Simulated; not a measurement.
# La2Br4, r2SCAN: a self-consistent calculation at fixed positions

Program: an electronic-structure code (development build), plane waves with its own PAW datasets. The cell is strained, with displaced atoms. It was generated, and needn't be a real material.

## Input

Lengths are in Å, energies in eV and positions fractional. Keys for the starting density, mixing and convergence are left out.

```yaml
crystal:
  lattice:
    - [2.02482, 3.486938, -0.004699]
    - [-2.019891, 3.484093, -0.003916]
    - [-0.002652, -0.016868, 13.770967]
  atoms:
    - { symbol: La, position: [0.005369, 0.002517, 0.245849] }
    - { symbol: La, position: [0.031351, 0.978941, 0.751097] }
    - { symbol: Br, position: [0.299645, 0.297748, 0.386831] }
    - { symbol: Br, position: [0.656854, 0.68379, 0.896581] }
    - { symbol: Br, position: [0.341092, 0.280986, 0.099335] }
    - { symbol: Br, position: [0.670093, 0.632973, 0.604486] }
kpoints:
  mp_grid: { grid: [5, 5, 2], shift: [0.5, 0.5, 0.0] }
magnetization:
  spin_polarized: false
scf:
  occupations: { method: gaussian, width: 0.1171 }
  lower_state_search: "off"
hamiltonian:
  pseudopotentials: { kind: paw }
  xc: r2scan
basis:
  ecutwfc: 500
```

## Result

- Free energy: -23712.3896 eV per cell, -3952.0649 eV per atom (its zero depends on the PAW datasets)
- Energy extrapolated to zero smearing: -23712.3574 eV per cell
- Valence electrons: 50
- k-points at the start of the run: 26
- Spin: not polarised

Electrons near each atom are the smooth valence density's integral over a sphere (radii in Å: La 1.40, Br 1.40). The spheres may overlap, only waves up to 11 Å⁻¹ are summed, and the values aren't ionic charges.

| Atom | Electrons |
|---|---|
| La 1 | 8.19 |
| La 2 | 8.17 |
| Br 3 | 6.15 |
| Br 4 | 6.13 |
| Br 5 | 6.13 |
| Br 6 | 6.12 |

Long-wave Fourier components of the smooth valence density, as its integral over the cell times exp(-iG·r), in electrons:

| h k l | d, Å | Re | Im |
|---|---|---|---|
| 0 0 1 | 13.771 | 0.73 | -0.14 |
| 0 0 2 | 6.886 | -11.5 | -0.13 |
| 0 0 3 | 4.590 | 0.55 | 0.25 |
| 1 0 0 | 3.501 | 2.92 | -1.47 |
| 0 1 0 | 3.496 | 4.11 | -0.46 |
| 1 1 0 | 3.486 | 1.08 | -2.51 |
| 0 0 4 | 3.443 | -2.68 | -0.67 |
| 1 0 -1 | 3.394 | 6.01 | 0.48 |
| 1 0 1 | 3.391 | -7.55 | -0.44 |
| 0 1 -1 | 3.389 | 9.58 | 1.50 |
| 0 1 1 | 3.388 | -7.33 | -1.02 |
| 1 1 -1 | 3.381 | -6.87 | -0.74 |
| 1 1 1 | 3.377 | 6.23 | 2.17 |
| 1 0 -2 | 3.123 | -10.4 | 0.83 |

This state isn't known to be the ground state.
